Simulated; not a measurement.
# Mo6Zr2, r2SCAN: a self-consistent calculation at fixed positions

Program: an electronic-structure code (development build), plane waves with its own PAW datasets. The cell matches entry 1523052 of the Crystallography Open Database, at 0.991 times its volume per atom.

## Input

Lengths are in Å, energies in eV and positions fractional. Keys for the starting density, mixing and convergence are left out.

```yaml
crystal:
  lattice:
    - [4.92696789, 0.0, 0.0]
    - [0.0, 4.92696789, 0.0]
    - [0.0, 0.0, 4.92696789]
  atoms:
    - { symbol: Mo, position: [0.25, 0.0, 0.5] }
    - { symbol: Mo, position: [0.5, 0.75, 0.0] }
    - { symbol: Mo, position: [0.75, 0.0, 0.5] }
    - { symbol: Mo, position: [0.5, 0.25, 0.0] }
    - { symbol: Mo, position: [0.0, 0.5, 0.75] }
    - { symbol: Mo, position: [0.0, 0.5, 0.25] }
    - { symbol: Zr, position: [0.0, 0.0, 0.0] }
    - { symbol: Zr, position: [0.5, 0.5, 0.5] }
kpoints:
  mp_grid: { grid: [4, 4, 4], shift: [0.0, 0.0, 0.0] }
magnetization:
  spin_polarized: false
scf:
  occupations: { method: fermi_dirac }
  lower_state_search: "off"
hamiltonian:
  pseudopotentials: { kind: paw }
  xc: r2scan
basis:
  ecutwfc: 500
```

## Result

- Free energy: -38191.6657 eV per cell, -4773.9582 eV per atom (its zero depends on the PAW datasets)
- Energy extrapolated to zero smearing: -38191.5784 eV per cell
- Valence electrons: 108
- k-points at the start of the run: 10
- Spin: not polarised

Electrons near each atom are the smooth valence density's integral over a sphere (radii in Å: Mo 1.40, Zr 1.40). The spheres may overlap, only waves up to 11 Å⁻¹ are summed, and the values aren't ionic charges.

| Atom | Electrons |
|---|---|
| Mo 1 | 13.15 |
| Mo 2 | 13.15 |
| Mo 3 | 13.15 |
| Mo 4 | 13.15 |
| Mo 5 | 13.15 |
| Mo 6 | 13.15 |
| Zr 7 | 10.77 |
| Zr 8 | 10.77 |

Long-wave Fourier components of the smooth valence density, as its integral over the cell times exp(-iG·r), in electrons:

| h k l | d, Å | Re | Im |
|---|---|---|---|
| 0 1 1 | 3.484 | -3.78 | 0.00 |
| 0 1 -1 | 3.484 | -3.78 | 0.00 |
| 1 0 1 | 3.484 | -3.78 | 0.00 |
| 1 0 -1 | 3.484 | -3.78 | 0.00 |
| 1 1 0 | 3.484 | -3.78 | 0.00 |
| 1 -1 0 | 3.484 | -3.78 | 0.00 |
| 0 0 2 | 2.463 | 21.3 | 0.00 |
| 0 2 0 | 2.463 | 21.3 | 0.00 |
| 2 0 0 | 2.463 | 21.3 | 0.00 |
| 0 1 2 | 2.203 | 20.4 | 0.00 |
| 0 1 -2 | 2.203 | 20.4 | 0.00 |
| 0 2 1 | 2.203 | -20.4 | 0.00 |
| 0 2 -1 | 2.203 | -20.4 | 0.00 |
| 1 0 2 | 2.203 | -20.4 | 0.00 |

This state isn't known to be the ground state.
